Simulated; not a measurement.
# Cd4P4S12, a composed functional: a self-consistent calculation at fixed positions

Program: an electronic-structure code (development build), plane waves with its own PAW datasets. The cell is strained, with displaced atoms. It was generated, and needn't be a real material.

## Input

Lengths are in Å, energies in eV and positions fractional. Keys for the starting density, mixing and convergence are left out.

```yaml
crystal:
  lattice:
    - [9.049543, 5.268991, 0.032677]
    - [-3.012718, 5.262416, -0.015871]
    - [-2.989278, 1.748539, 6.32038]
  atoms:
    - { symbol: Cd, position: [0.166212, 0.546509, 0.959912] }
    - { symbol: Cd, position: [0.659208, 0.04798, 0.973285] }
    - { symbol: Cd, position: [0.333117, 0.971657, 0.010064] }
    - { symbol: Cd, position: [0.844488, 0.496874, 0.026023] }
    - { symbol: P, position: [0.029283, 0.890933, 0.16884] }
    - { symbol: P, position: [0.521028, 0.404515, 0.183913] }
    - { symbol: P, position: [0.461304, 0.584104, 0.825874] }
    - { symbol: P, position: [0.975348, 0.117253, 0.82105] }
    - { symbol: S, position: [0.385511, 0.540525, 0.260771] }
    - { symbol: S, position: [0.896741, 0.997771, 0.261585] }
    - { symbol: S, position: [0.059245, 0.529963, 0.251077] }
    - { symbol: S, position: [0.535855, 0.058584, 0.281158] }
    - { symbol: S, position: [0.204685, 0.025942, 0.285848] }
    - { symbol: S, position: [0.709808, 0.555649, 0.257885] }
    - { symbol: S, position: [0.112347, 0.973986, 0.743613] }
    - { symbol: S, position: [0.620816, 0.432438, 0.778215] }
    - { symbol: S, position: [0.457677, 0.961992, 0.726416] }
    - { symbol: S, position: [0.956553, 0.458566, 0.709965] }
    - { symbol: S, position: [0.28882, 0.485892, 0.717799] }
    - { symbol: S, position: [0.786718, 0.987445, 0.744995] }
kpoints:
  mp_grid: { grid: [2, 4, 3], shift: [0.5, 0.0, 0.0] }
magnetization:
  spin_polarized: false
scf:
  occupations: { method: fermi_dirac }
  lower_state_search: "off"
hamiltonian:
  pseudopotentials: { kind: paw }
  xc: { exchange: b88, correlation: vwn5 }
basis:
  ecutwfc: 420
```

## Result

- Free energy: -47481.8483 eV per cell, -2374.0924 eV per atom (its zero depends on the PAW datasets)
- Energy extrapolated to zero smearing: -47481.8483 eV per cell
- Valence electrons: 172
- k-points at the start of the run: 12
- Spin: not polarised

Electrons near each atom are the smooth valence density's integral over a sphere (radii in Å: Cd 1.40, P 1.39, S 1.32). The spheres may overlap, only waves up to 11 Å⁻¹ are summed, and the values aren't ionic charges.

| Atom | Electrons |
|---|---|
| Cd 1 | 18.86 |
| Cd 2 | 19.06 |
| Cd 3 | 18.76 |
| Cd 4 | 18.74 |
| P 5 | 5.68 |
| P 6 | 5.66 |
| P 7 | 5.43 |
| P 8 | 5.76 |
| S 9 | 5.68 |
| S 10 | 5.68 |
| S 11 | 5.57 |
| S 12 | 5.62 |
| S 13 | 5.36 |
| S 14 | 5.35 |
| S 15 | 5.68 |
| S 16 | 5.74 |
| S 17 | 5.44 |
| S 18 | 5.66 |
| S 19 | 5.54 |
| S 20 | 5.43 |

Long-wave Fourier components of the smooth valence density, as its integral over the cell times exp(-iG·r), in electrons:

| h k l | d, Å | Re | Im |
|---|---|---|---|
| 1 0 0 | 10.111 | 0.77 | -2.50 |
| 0 0 1 | 6.334 | 72.0 | 3.19 |
| 1 0 -1 | 6.133 | -1.84 | 1.02 |
| 0 1 0 | 5.481 | -0.25 | 2.18 |
| 0 1 1 | 5.458 | 1.69 | 3.75 |
| 1 1 0 | 5.075 | -9.65 | 4.30 |
| 2 0 0 | 5.056 | -16.0 | -0.31 |
| 1 -1 -1 | 5.033 | -21.5 | 0.98 |
| 1 0 1 | 4.832 | 1.65 | 0.33 |
| 1 1 1 | 4.602 | -20.5 | 3.98 |
| 1 -1 0 | 4.597 | -36.0 | -4.57 |
| 2 0 -1 | 4.573 | -29.5 | 2.02 |
| 2 1 0 | 3.955 | -3.66 | -5.24 |
| 2 -1 -1 | 3.924 | 1.87 | 1.19 |

This state isn't known to be the ground state.
